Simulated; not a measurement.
# Na2O2Pt, PBE with spin-orbit coupling: a self-consistent calculation at fixed positions

Program: an electronic-structure code (development build), plane waves with its own PAW datasets. The cell matches entry 1539405 of the Crystallography Open Database, at 1.017 times its volume per atom.

## Input

Lengths are in Å, energies in eV and positions fractional. Keys for the starting density, mixing and convergence are left out.

```yaml
crystal:
  lattice:
    - [0.0, 3.136219, 0.0]
    - [4.610312, 0.0, 0.0]
    - [2.305156, 1.568109, -4.820466]
  atoms:
    - { symbol: Na, position: [0.32, 0.32, 0.36] }
    - { symbol: Na, position: [0.68, 0.68, 0.64] }
    - { symbol: O, position: [0.36, 0.86, 0.28] }
    - { symbol: O, position: [0.64, 0.14, 0.72] }
    - { symbol: Pt, position: [0.0, 0.0, 0.0] }
kpoints:
  mp_grid: { grid: [6, 4, 4], shift: [0.0, 0.0, 0.5] }
magnetization:
  noncollinear: true
  spin_orbit: true
scf:
  occupations: { method: fermi_dirac }
hamiltonian:
  pseudopotentials: { kind: paw_fr }
  xc: pbe
basis:
  ecutwfc: 420
```

## Result

- Free energy: -16665.8914 eV per cell, -3333.1783 eV per atom (its zero depends on the PAW datasets)
- Energy extrapolated to zero smearing: -16665.8914 eV per cell
- Valence electrons: 48
- k-points at the start of the run: 96 (the crystal's symmetry wasn't imposed)
- Spin: spinor wavefunctions, with every site's spin moment under 0.01 μB

Electrons near each atom are the smooth valence density's integral over a sphere (radii in Å: Na 1.40, O 0.95, Pt 1.40). The spheres may overlap, only waves up to 11 Å⁻¹ are summed, and the values aren't ionic charges.

| Atom | Electrons |
|---|---|
| Na 1 | 8.45 |
| Na 2 | 8.45 |
| O 3 | 5.66 |
| O 4 | 5.66 |
| Pt 5 | 17.15 |

Long-wave Fourier components of the smooth valence density, as its integral over the cell times exp(-iG·r), in electrons:

| h k l | d, Å | Re | Im |
|---|---|---|---|
| 0 0 1 | 4.821 | 2.59 | 0.00 |
| 0 1 0 | 4.159 | 13.9 | 0.00 |
| 0 1 1 | 4.159 | 13.9 | 0.00 |
| 1 0 0 | 2.982 | -0.52 | 0.00 |
| 1 0 1 | 2.982 | -0.52 | 0.00 |
| 0 1 2 | 2.636 | 14.4 | 0.00 |
| 0 1 -1 | 2.636 | 14.4 | 0.00 |
| 1 1 1 | 2.593 | 13.8 | 0.00 |
| 1 -1 0 | 2.593 | 13.8 | 0.00 |
| 0 0 2 | 2.410 | -0.60 | 0.00 |
| 0 2 1 | 2.305 | 26.3 | 0.00 |
| 1 1 0 | 2.284 | 1.89 | 0.00 |
| 1 -1 -1 | 2.284 | 1.89 | 0.00 |
| 1 1 2 | 2.284 | 1.89 | 0.00 |

This state isn't known to be the ground state.
